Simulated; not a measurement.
# Ce4Au8, a composed functional: a self-consistent calculation at fixed positions

Program: an electronic-structure code (development build), plane waves with its own PAW datasets. The cell is a known structure type with other elements put in, at an estimated volume. It was generated, and needn't be a real material.

## Input

Lengths are in Å, energies in eV and positions fractional. Keys for the starting density, mixing and convergence are left out.

```yaml
crystal:
  lattice:
    - [6.01209735, 0.0, 0.0]
    - [0.0, 6.01209735, 0.0]
    - [0.0, 0.0, 6.01209735]
  atoms:
    - { symbol: Ce, position: [0.0, 0.0, 0.0] }
    - { symbol: Ce, position: [0.5, 0.5, 0.0] }
    - { symbol: Ce, position: [0.5, 0.0, 0.5] }
    - { symbol: Ce, position: [0.0, 0.5, 0.5] }
    - { symbol: Au, position: [0.25, 0.25, 0.25] }
    - { symbol: Au, position: [0.75, 0.25, 0.25] }
    - { symbol: Au, position: [0.25, 0.75, 0.25] }
    - { symbol: Au, position: [0.75, 0.75, 0.25] }
    - { symbol: Au, position: [0.25, 0.25, 0.75] }
    - { symbol: Au, position: [0.75, 0.25, 0.75] }
    - { symbol: Au, position: [0.25, 0.75, 0.75] }
    - { symbol: Au, position: [0.75, 0.75, 0.75] }
kpoints:
  mp_grid: { grid: [3, 3, 3], shift: [0.0, 0.0, 0.0] }
magnetization:
  spin_polarized: false
scf:
  occupations: { method: cold, width: 0.2597 }
  lower_state_search: "off"
hamiltonian:
  pseudopotentials: { kind: paw }
  xc:
    exchange: { pbe: { weight: 1.0, kappa: 0.532, mu: 0.2506 } }
    correlation: { pbe: { weight: 1.0, beta: 0.0801 } }
basis:
  ecutwfc: 420
```

## Result

- Free energy: -131731.8668 eV per cell, -10977.6556 eV per atom (its zero depends on the PAW datasets)
- Energy extrapolated to zero smearing: -131731.8194 eV per cell
- Valence electrons: 200
- k-points at the start of the run: 4
- Spin: not polarised

Electrons near each atom are the smooth valence density's integral over a sphere (radii in Å: Ce 1.40, Au 1.40). The spheres may overlap, only waves up to 11 Å⁻¹ are summed, and the values aren't ionic charges.

| Atom | Electrons |
|---|---|
| Ce 1 | 10.21 |
| Ce 2 | 10.21 |
| Ce 3 | 10.21 |
| Ce 4 | 10.21 |
| Au 5 | 18.38 |
| Au 6 | 18.38 |
| Au 7 | 18.38 |
| Au 8 | 18.38 |
| Au 9 | 18.38 |
| Au 10 | 18.38 |
| Au 11 | 18.38 |
| Au 12 | 18.38 |

Long-wave Fourier components of the smooth valence density, as its integral over the cell times exp(-iG·r), in electrons:

| h k l | d, Å | Re | Im |
|---|---|---|---|
| 1 1 1 | 3.471 | 23.0 | 0.00 |
| 1 1 -1 | 3.471 | 23.0 | 0.00 |
| 1 -1 1 | 3.471 | 23.0 | 0.00 |
| 1 -1 -1 | 3.471 | 23.0 | 0.00 |
| 0 0 2 | 3.006 | -75.0 | 0.00 |
| 0 2 0 | 3.006 | -75.0 | 0.00 |
| 2 0 0 | 3.006 | -75.0 | 0.00 |
| 0 2 2 | 2.126 | 69.7 | 0.00 |
| 0 2 -2 | 2.126 | 69.7 | 0.00 |
| 2 0 2 | 2.126 | 69.7 | 0.00 |
| 2 0 -2 | 2.126 | 69.7 | 0.00 |
| 2 2 0 | 2.126 | 69.7 | 0.00 |
| 2 -2 0 | 2.126 | 69.7 | 0.00 |

This state isn't known to be the ground state.
